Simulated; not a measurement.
# Rh2Sr4, r2SCAN with spin-orbit coupling: a self-consistent calculation at fixed positions

Program: an electronic-structure code (development build), plane waves with its own PAW datasets. The cell is a known structure type with other elements put in, at an estimated volume. It was generated, and needn't be a real material.

## Input

Lengths are in Å, energies in eV and positions fractional. Keys for the starting density, mixing and convergence are left out.

```yaml
crystal:
  lattice:
    - [0.0, 4.169755, 4.169755]
    - [4.169755, 0.0, 4.169755]
    - [4.169755, 4.169755, 0.0]
  atoms:
    - { symbol: Rh, position: [0.0, 0.0, 0.0], spin: 1, spin_axis: [0.70711, 0.70711, 0.0] }
    - { symbol: Rh, position: [0.25, 0.25, 0.25], spin: 1, spin_axis: [0.70711, 0.70711, 0.0] }
    - { symbol: Sr, position: [0.625, 0.625, 0.625] }
    - { symbol: Sr, position: [0.125, 0.625, 0.625] }
    - { symbol: Sr, position: [0.625, 0.625, 0.125] }
    - { symbol: Sr, position: [0.625, 0.125, 0.625] }
kpoints:
  mp_grid: { grid: [4, 4, 4], shift: [0.0, 0.0, 0.0] }
magnetization:
  noncollinear: true
  spin_orbit: true
scf:
  occupations: { method: fermi_dirac }
hamiltonian:
  pseudopotentials: { kind: paw_fr }
  xc: r2scan
basis:
  ecutwfc: 500
```

## Result

- Free energy: -27012.8509 eV per cell, -4502.1418 eV per atom (its zero depends on the PAW datasets)
- Energy extrapolated to zero smearing: -27012.7940 eV per cell
- Valence electrons: 74
- k-points at the start of the run: 18
- Spin: spinor wavefunctions, with every site's spin moment under 0.01 μB

Electrons near each atom are the smooth valence density's integral over a sphere (radii in Å: Rh 1.40, Sr 1.40). The spheres may overlap, only waves up to 11 Å⁻¹ are summed, and the values aren't ionic charges.

| Atom | Electrons |
|---|---|
| Rh 1 | 15.99 |
| Rh 2 | 15.99 |
| Sr 3 | 8.36 |
| Sr 4 | 8.36 |
| Sr 5 | 8.36 |
| Sr 6 | 8.36 |

Long-wave Fourier components of the smooth valence density, as its integral over the cell times exp(-iG·r), in electrons:

| h k l | d, Å | Re | Im |
|---|---|---|---|
| 0 0 1 | 4.815 | 4.27 | -4.27 |
| 0 1 0 | 4.815 | 4.27 | -4.27 |
| 1 0 0 | 4.815 | 4.27 | -4.27 |
| 1 1 1 | 4.815 | 4.27 | 4.27 |
| 0 1 -1 | 2.949 | 21.4 | 0.00 |
| 1 0 -1 | 2.949 | 21.4 | 0.00 |
| 1 1 2 | 2.949 | 21.4 | 0.00 |
| 1 2 1 | 2.949 | 21.4 | 0.00 |
| 1 -1 0 | 2.949 | 21.4 | 0.00 |
| 2 1 1 | 2.949 | 21.4 | 0.00 |
| 1 1 -1 | 2.514 | 14.0 | -14.0 |
| 1 2 0 | 2.514 | 14.0 | 14.0 |
| 2 1 0 | 2.514 | 14.0 | 14.0 |
| 2 2 1 | 2.514 | 14.0 | -14.0 |

This state isn't known to be the ground state.
